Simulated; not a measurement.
# F6PtMn, r2SCAN +U: a self-consistent calculation at fixed positions

Program: an electronic-structure code (development build), plane waves with its own PAW datasets. The cell matches entry 1536610 of the Crystallography Open Database, at 1.042 times its volume per atom.

## Input

Lengths are in Å, energies in eV and positions fractional. Keys for the starting density, mixing and convergence are left out.

```yaml
crystal:
  lattice:
    - [2.58042203, 1.48981097, 4.80934901]
    - [-2.58042203, 1.48981097, 4.80934901]
    - [0.0, -2.97961179, 4.80934901]
  atoms:
    - { symbol: F, position: [0.239, 0.649, 0.872] }
    - { symbol: F, position: [0.872, 0.239, 0.649] }
    - { symbol: F, position: [0.649, 0.872, 0.239] }
    - { symbol: F, position: [0.761, 0.351, 0.128] }
    - { symbol: F, position: [0.128, 0.761, 0.351] }
    - { symbol: F, position: [0.351, 0.128, 0.761] }
    - { symbol: Pt, position: [0.0, 0.0, 0.0] }
    - { symbol: Mn, position: [0.5, 0.5, 0.5] }
kpoints:
  mp_grid: { grid: [4, 4, 4], shift: [0.0, 0.0, 0.0] }
magnetization:
  spin_polarized: true
scf:
  occupations: { method: fermi_dirac }
hamiltonian:
  pseudopotentials: { kind: paw }
  xc: r2scan
  hubbard:
    projectors: all-electron-ortho-atomic
    sites: [{ species: Mn, l: d, u: 2.3, j: 0.93 }]
basis:
  ecutwfc: 500
```

## Result

- Free energy: -21298.4200 eV per cell, -2662.3025 eV per atom (its zero depends on the PAW datasets)
- Energy extrapolated to zero smearing: -21298.4200 eV per cell
- Valence electrons: 75
- k-points at the start of the run: 14
- Spin: collinear
- Total spin moment of the cell: about 5.0 μB

Electrons near each atom are the smooth valence density's integral over a sphere (radii in Å: F 0.96, Pt 1.40, Mn 1.40). The spheres may overlap, only waves up to 11 Å⁻¹ are summed, and the values aren't ionic charges. The spin moments are the program's own, from other spheres that don't overlap.

| Atom | Electrons | Spin moment, μB |
|---|---|---|
| F 1 | 6.77 | 0.02 |
| F 2 | 6.77 | 0.02 |
| F 3 | 6.77 | 0.02 |
| F 4 | 6.77 | 0.02 |
| F 5 | 6.77 | 0.02 |
| F 6 | 6.77 | 0.02 |
| Pt 7 | 17.68 | 0.09 |
| Mn 8 | 14.12 | 4.18 |

Eigenvalues of the Hubbard occupation matrices (spin up; spin down):

- Mn 8 3d: 0.96 0.96 1.00 1.00 1.00; 0.03 0.03 0.03 0.07 0.07

Long-wave Fourier components of the smooth valence density, as its integral over the cell times exp(-iG·r), in electrons:

| h k l | d, Å | Re | Im |
|---|---|---|---|
| 1 1 1 | 4.809 | 4.14 | 0.00 |
| 0 0 1 | 4.269 | 3.52 | 0.00 |
| 0 1 0 | 4.269 | 3.52 | 0.00 |
| 1 0 0 | 4.269 | 3.52 | 0.00 |
| 1 1 0 | 3.799 | 30.4 | 0.00 |
| 0 1 1 | 3.799 | 30.4 | 0.00 |
| 1 0 1 | 3.799 | 30.4 | 0.00 |
| 1 2 1 | 2.807 | 14.4 | 0.00 |
| 2 1 1 | 2.807 | 14.4 | 0.00 |
| 1 1 2 | 2.807 | 14.4 | 0.00 |
| 0 1 -1 | 2.580 | 5.10 | 0.00 |
| 1 0 -1 | 2.580 | 5.10 | 0.00 |
| 1 -1 0 | 2.580 | 5.10 | 0.00 |
| 2 2 1 | 2.424 | -1.46 | 0.00 |

This state isn't known to be the ground state.
